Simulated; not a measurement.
# Zn3C, r2SCAN: a self-consistent calculation at fixed positions

Program: an electronic-structure code (development build), plane waves with its own PAW datasets. The cell is a known structure type with other elements put in, then strained and with its atoms displaced. It was generated, and needn't be a real material.

## Input

Lengths are in Å, energies in eV and positions fractional. Keys for the starting density, mixing and convergence are left out.

```yaml
crystal:
  lattice:
    - [3.832091, 0.029268, -0.024323]
    - [0.029268, 3.615827, 0.011214]
    - [-0.024323, 0.011214, 3.702074]
  atoms:
    - { symbol: Zn, position: [0.036508, 0.434749, 0.458033] }
    - { symbol: Zn, position: [0.492561, 0.061601, 0.524576] }
    - { symbol: Zn, position: [0.539662, 0.550828, 0.060762] }
    - { symbol: C, position: [0.95516, 0.935567, 0.01563] }
kpoints:
  mp_grid: { grid: [5, 5, 5], shift: [0.5, 0.5, 0.5] }
magnetization:
  spin_polarized: false
scf:
  occupations: { method: cold, width: 0.0788 }
  lower_state_search: "off"
hamiltonian:
  pseudopotentials: { kind: paw }
  xc: r2scan
basis:
  ecutwfc: 500
```

## Result

- Free energy: -10224.1565 eV per cell, -2556.0391 eV per atom (its zero depends on the PAW datasets)
- Energy extrapolated to zero smearing: -10224.1565 eV per cell
- Valence electrons: 40
- k-points at the start of the run: 63
- Spin: not polarised

Electrons near each atom are the smooth valence density's integral over a sphere (radii in Å: Zn 1.40, C 1.06). The spheres may overlap, only waves up to 11 Å⁻¹ are summed, and the values aren't ionic charges.

| Atom | Electrons |
|---|---|
| Zn 1 | 11.49 |
| Zn 2 | 11.51 |
| Zn 3 | 11.55 |
| C 4 | 3.35 |

Long-wave Fourier components of the smooth valence density, as its integral over the cell times exp(-iG·r), in electrons:

| h k l | d, Å | Re | Im |
|---|---|---|---|
| 1 0 0 | 3.832 | -6.62 | 0.50 |
| 0 0 1 | 3.702 | -6.76 | -4.79 |
| 0 1 0 | 3.615 | -6.15 | -3.25 |
| 1 0 -1 | 2.680 | -5.13 | 5.02 |
| 1 1 0 | 2.651 | -6.95 | -1.76 |
| 1 0 1 | 2.645 | -4.37 | 3.91 |
| 1 -1 0 | 2.609 | -3.51 | 1.66 |
| 0 1 1 | 2.595 | -4.65 | 14.4 |
| 0 1 -1 | 2.578 | -5.84 | 3.34 |
| 1 1 -1 | 2.160 | 21.0 | -2.23 |
| 1 1 1 | 2.151 | 17.0 | -5.15 |
| 1 -1 -1 | 2.146 | 17.1 | 1.36 |
| 1 -1 1 | 2.119 | 20.2 | -2.92 |
| 2 0 0 | 1.916 | 17.8 | -4.61 |

This state isn't known to be the ground state.
